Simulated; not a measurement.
# In2Te4K2, r2SCAN: a self-consistent calculation at fixed positions

Program: an electronic-structure code (development build), plane waves with its own PAW datasets. The cell is strained, with displaced atoms. It was generated, and needn't be a real material.

## Input

Lengths are in Å, energies in eV and positions fractional. Keys for the starting density, mixing and convergence are left out.

```yaml
crystal:
  lattice:
    - [-4.257592, 4.187599, 3.814107]
    - [4.311704, -4.08329, 3.756234]
    - [4.559111, 4.384808, -3.693848]
  atoms:
    - { symbol: In, position: [0.765211, 0.215573, 0.481963] }
    - { symbol: In, position: [0.291395, 0.767425, 0.514263] }
    - { symbol: Te, position: [0.743603, 0.229386, 0.919178] }
    - { symbol: Te, position: [0.169786, 0.322567, 0.467235] }
    - { symbol: Te, position: [0.310148, 0.840083, 0.14066] }
    - { symbol: Te, position: [0.873725, 0.694397, 0.48578] }
    - { symbol: K, position: [0.234473, 0.247024, 0.003365] }
    - { symbol: K, position: [0.758416, 0.743679, 0.012781] }
kpoints:
  mp_grid: { grid: [3, 3, 3], shift: [0.5, 0.5, 0.5] }
magnetization:
  spin_polarized: false
scf:
  occupations: { method: fermi_dirac, width: 0.013 }
  lower_state_search: "off"
hamiltonian:
  pseudopotentials: { kind: paw }
  xc: r2scan
basis:
  ecutwfc: 500
```

## Result

- Free energy: -42293.5842 eV per cell, -5286.6980 eV per atom (its zero depends on the PAW datasets)
- Energy extrapolated to zero smearing: -42293.5842 eV per cell
- Valence electrons: 108
- k-points at the start of the run: 14
- Spin: not polarised

Electrons near each atom are the smooth valence density's integral over a sphere (radii in Å: In 1.40, Te 1.40, K 1.40). The spheres may overlap, only waves up to 11 Å⁻¹ are summed, and the values aren't ionic charges.

| Atom | Electrons |
|---|---|
| In 1 | 11.30 |
| In 2 | 11.36 |
| Te 3 | 14.04 |
| Te 4 | 14.18 |
| Te 5 | 14.09 |
| Te 6 | 14.14 |
| K 7 | 7.83 |
| K 8 | 7.83 |

Long-wave Fourier components of the smooth valence density, as the integral over the cell of the density times exp(-iG·r), in electrons:

| h k l | d, Å | Re | Im |
|---|---|---|---|
| 0 0 1 | 6.375 | -13.6 | -9.12 |
| 1 -1 0 | 5.951 | -19.9 | 2.33 |
| 0 1 0 | 5.789 | 1.78 | -1.27 |
| 1 0 0 | 5.746 | 9.94 | -0.88 |
| 1 0 -1 | 5.717 | -1.38 | 4.58 |
| 0 1 -1 | 5.593 | 0.64 | -2.29 |
| 1 -1 -1 | 4.427 | 2.43 | -4.69 |
| 1 -1 1 | 4.277 | 0.28 | -2.69 |
| 1 1 -1 | 3.784 | 13.5 | -10.6 |
| 0 1 1 | 3.606 | 20.4 | -7.09 |
| 1 0 1 | 3.554 | -25.5 | 5.25 |
| 1 0 -2 | 3.533 | 31.4 | -0.80 |
| 0 1 -2 | 3.465 | -29.4 | 0.57 |
| 2 -1 -1 | 3.416 | -28.7 | 6.14 |

This state isn't known to be the ground state.
